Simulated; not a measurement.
# TiS2Li, a composed functional: a self-consistent calculation at fixed positions

Program: an electronic-structure code (development build), plane waves with its own PAW datasets. The cell is strained, with displaced atoms. It was generated, and needn't be a real material.

## Input

Lengths are in Å, energies in eV and positions fractional. Keys for the starting density, mixing and convergence are left out.

```yaml
crystal:
  lattice:
    - [1.791545, 3.025003, -0.064873]
    - [-1.711202, 2.978617, -0.00146]
    - [-0.113442, -0.068511, 6.286629]
  atoms:
    - { symbol: Ti, position: [0.031183, 0.986193, 0.009687] }
    - { symbol: S, position: [0.345455, 0.32366, 0.231741] }
    - { symbol: S, position: [0.638079, 0.659423, 0.765902] }
    - { symbol: Li, position: [0.95048, 0.016885, 0.50077] }
kpoints:
  mp_grid: { grid: [4, 4, 2], shift: [0, 0, 0] }
magnetization:
  spin_polarized: false
scf:
  occupations: { method: fermi_dirac, width: 0.1227 }
hamiltonian:
  pseudopotentials: { kind: paw }
  xc: { preset: r2scan0, exx: 0.32 }
basis:
  ecutwfc: 500
```

## Result

The hybrid ran on the mesh above. Its free energy and density were then corrected to a 6×6×3 mesh, by adding the change that an r2SCAN run showed between the two meshes.

- Free energy: -4524.9559 eV per cell, -1131.2390 eV per atom (its zero depends on the PAW datasets)
- Valence electrons: 27
- k-points at the start of the run: 20
- Spin: not polarised

Electrons near each atom are the smooth valence density's integral over a sphere (radii in Å: Ti 1.40, S 1.32, Li 1.40). The spheres may overlap, only waves up to 11 Å⁻¹ are summed, and the values aren't ionic charges.

| Atom | Electrons |
|---|---|
| Ti 1 | 10.88 |
| S 2 | 5.54 |
| S 3 | 5.46 |
| Li 4 | 2.72 |

Long-wave Fourier components of the smooth valence density, as its integral over the cell times exp(-iG·r), in electrons:

| h k l | d, Å | Re | Im |
|---|---|---|---|
| 0 0 1 | 6.282 | 8.89 | -0.59 |
| 0 0 2 | 3.141 | 3.54 | -1.01 |
| 1 0 0 | 3.058 | 5.56 | -1.04 |
| 1 1 0 | 3.001 | 6.86 | -0.63 |
| 0 1 0 | 2.990 | 6.34 | 0.28 |
| 1 0 -1 | 2.796 | 8.42 | -1.34 |
| 1 1 -1 | 2.730 | 0.69 | -1.13 |
| 0 1 1 | 2.721 | 0.82 | 0.13 |
| 1 0 1 | 2.705 | 0.97 | -2.45 |
| 1 1 1 | 2.686 | 8.39 | -1.05 |
| 0 1 -1 | 2.679 | 8.13 | 1.30 |
| 1 0 -2 | 2.239 | 8.85 | 0.20 |
| 1 1 -2 | 2.193 | 7.23 | 0.41 |
| 0 1 2 | 2.188 | 7.46 | -0.30 |

This state isn't known to be the ground state.
